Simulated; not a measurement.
# Cu4P4Na8, PBE: a self-consistent calculation at fixed positions

Program: an electronic-structure code (development build), plane waves with its own PAW datasets. The cell is a slab in vacuum. It was generated, and needn't be a real material.

## Input

Lengths are in Å, energies in eV and positions fractional. Keys for the starting density, mixing and convergence are left out.

```yaml
crystal:
  lattice:
    - [5.397559, 0.0, 0.0]
    - [-0.017967, -5.738114, 0.0]
    - [0.0, 0.0, 27.69225256]
  atoms:
    - { symbol: Cu, position: [0.042401, 0.487564, 0.32085101] }
    - { symbol: Cu, position: [0.986078, 0.238097, 0.52261748] }
    - { symbol: Cu, position: [0.520889, 0.467725, 0.31948222] }
    - { symbol: Cu, position: [0.447491, 0.235081, 0.52139163] }
    - { symbol: P, position: [0.722669, 0.684817, 0.37643819] }
    - { symbol: P, position: [0.718042, 0.467633, 0.57640702] }
    - { symbol: P, position: [0.229198, 0.048911, 0.46862031] }
    - { symbol: P, position: [0.211561, 0.835658, 0.67166373] }
    - { symbol: Na, position: [0.728643, 0.18256, 0.4161804] }
    - { symbol: Na, position: [0.718318, 0.964018, 0.61706681] }
    - { symbol: Na, position: [0.232611, 0.534268, 0.42694709] }
    - { symbol: Na, position: [0.226427, 0.312028, 0.62820166] }
    - { symbol: Na, position: [0.246153, 0.968641, 0.35728543] }
    - { symbol: Na, position: [0.224105, 0.753236, 0.56035521] }
    - { symbol: Na, position: [0.69834, 0.75118, 0.48375213] }
    - { symbol: Na, position: [0.714028, 0.515778, 0.68051779] }
kpoints:
  mp_grid: { grid: [4, 3, 1], shift: [0.5, 0.5, 0.0] }
magnetization:
  spin_polarized: false
scf:
  occupations: { method: fermi_dirac }
hamiltonian:
  pseudopotentials: { kind: paw }
  xc: pbe
basis:
  ecutwfc: 420
```

## Result

- Free energy: -41415.2390 eV per cell, -2588.4524 eV per atom (its zero depends on the PAW datasets)
- Energy extrapolated to zero smearing: -41415.0671 eV per cell
- Valence electrons: 168
- k-points at the start of the run: 6
- Spin: not polarised

Electrons near each atom are the smooth valence density's integral over a sphere (radii in Å: Cu 1.40, P 1.39, Na 1.40). The spheres may overlap, only waves up to 11 Å⁻¹ are summed, and the values aren't ionic charges.

| Atom | Electrons |
|---|---|
| Cu 1 | 18.17 |
| Cu 2 | 18.50 |
| Cu 3 | 18.28 |
| Cu 4 | 18.59 |
| P 5 | 4.33 |
| P 6 | 4.35 |
| P 7 | 4.59 |
| P 8 | 4.07 |
| Na 9 | 8.25 |
| Na 10 | 8.23 |
| Na 11 | 8.24 |
| Na 12 | 8.26 |
| Na 13 | 8.20 |
| Na 14 | 8.25 |
| Na 15 | 8.25 |
| Na 16 | 8.19 |

Long-wave Fourier components of the smooth valence density, as its integral over the cell times exp(-iG·r), in electrons:

| h k l | d, Å | Re | Im |
|---|---|---|---|
| 0 0 1 | 27.692 | -124 | -19.3 |
| 0 0 2 | 13.846 | 34.4 | 12.0 |
| 0 0 3 | 9.231 | 19.4 | 17.0 |
| 0 0 4 | 6.923 | -4.42 | -37.3 |
| 0 1 0 | 5.738 | -30.9 | -27.5 |
| 0 1 1 | 5.619 | 9.98 | 49.8 |
| 0 1 -1 | 5.619 | 10.9 | 2.41 |
| 0 0 5 | 5.538 | -38.6 | 28.5 |
| 1 0 0 | 5.397 | -2.96 | -7.22 |
| 0 1 2 | 5.301 | 21.6 | -43.3 |
| 0 1 -2 | 5.301 | 30.0 | -2.41 |
| 1 0 1 | 5.298 | -4.67 | 6.49 |
| 1 0 -1 | 5.298 | 8.42 | 5.50 |
| 1 0 2 | 5.029 | 4.53 | -3.89 |

This state isn't known to be the ground state.
